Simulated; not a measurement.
# Si2PrIr2, a composed functional: a self-consistent calculation at fixed positions

Program: an electronic-structure code (development build), plane waves with its own PAW datasets. The cell is disordered. It was generated, and needn't be a real material.

## Input

Lengths are in Å, energies in eV and positions fractional. Keys for the starting density, mixing and convergence are left out.

```yaml
crystal:
  lattice:
    - [4.278102, 0.922909, -0.590631]
    - [-0.089644, 4.002319, -0.024441]
    - [0.522301, 0.111248, 5.008123]
  atoms:
    - { symbol: Si, position: [0.493744, 0.077969, 0.006438] }
    - { symbol: Si, position: [0.520332, 0.892368, 0.600736] }
    - { symbol: Pr, position: [0.953891, 0.267867, 0.462419] }
    - { symbol: Ir, position: [0.394461, 0.597832, 0.226202] }
    - { symbol: Ir, position: [0.987895, 0.798764, 0.889892] }
kpoints:
  mp_grid: { grid: [4, 5, 4], shift: [0.5, 0.0, 0.0] }
magnetization:
  spin_polarized: false
scf:
  occupations: { method: gaussian, width: 0.0619 }
  lower_state_search: "off"
hamiltonian:
  pseudopotentials: { kind: paw }
  xc: { exchange: b88, correlation: lyp }
basis:
  ecutwfc: 420
```

## Result

- Free energy: -32154.8032 eV per cell, -6430.9606 eV per atom (its zero depends on the PAW datasets)
- Energy extrapolated to zero smearing: -32154.7902 eV per cell
- Valence electrons: 55
- k-points at the start of the run: 40
- Spin: not polarised

Electrons near each atom are the smooth valence density's integral over a sphere (radii in Å: Si 1.40, Pr 1.40, Ir 1.40). The spheres may overlap, only waves up to 11 Å⁻¹ are summed, and the values aren't ionic charges.

| Atom | Electrons |
|---|---|
| Si 1 | 4.12 |
| Si 2 | 3.98 |
| Pr 3 | 10.71 |
| Ir 4 | 16.50 |
| Ir 5 | 16.23 |

Long-wave Fourier components of the smooth valence density, as its integral over the cell times exp(-iG·r), in electrons:

| h k l | d, Å | Re | Im |
|---|---|---|---|
| 0 0 1 | 5.034 | 4.18 | -5.63 |
| 1 0 0 | 4.335 | 6.39 | -4.40 |
| 0 1 0 | 3.931 | -4.00 | 11.5 |
| 1 0 -1 | 3.337 | 7.81 | -15.7 |
| 1 0 1 | 3.236 | -5.86 | 10.9 |
| 1 1 0 | 3.231 | 11.9 | 4.72 |
| 0 1 1 | 3.128 | -0.13 | 24.2 |
| 0 1 -1 | 3.070 | 4.23 | 1.80 |
| 1 1 -1 | 2.728 | 7.97 | 20.3 |
| 1 1 1 | 2.710 | -4.09 | 3.82 |
| 1 -1 0 | 2.672 | 2.95 | 4.67 |
| 0 0 2 | 2.517 | -1.81 | 6.90 |
| 1 -1 -1 | 2.393 | -8.47 | -7.98 |
| 1 -1 1 | 2.329 | 15.6 | -7.80 |

This state isn't known to be the ground state.
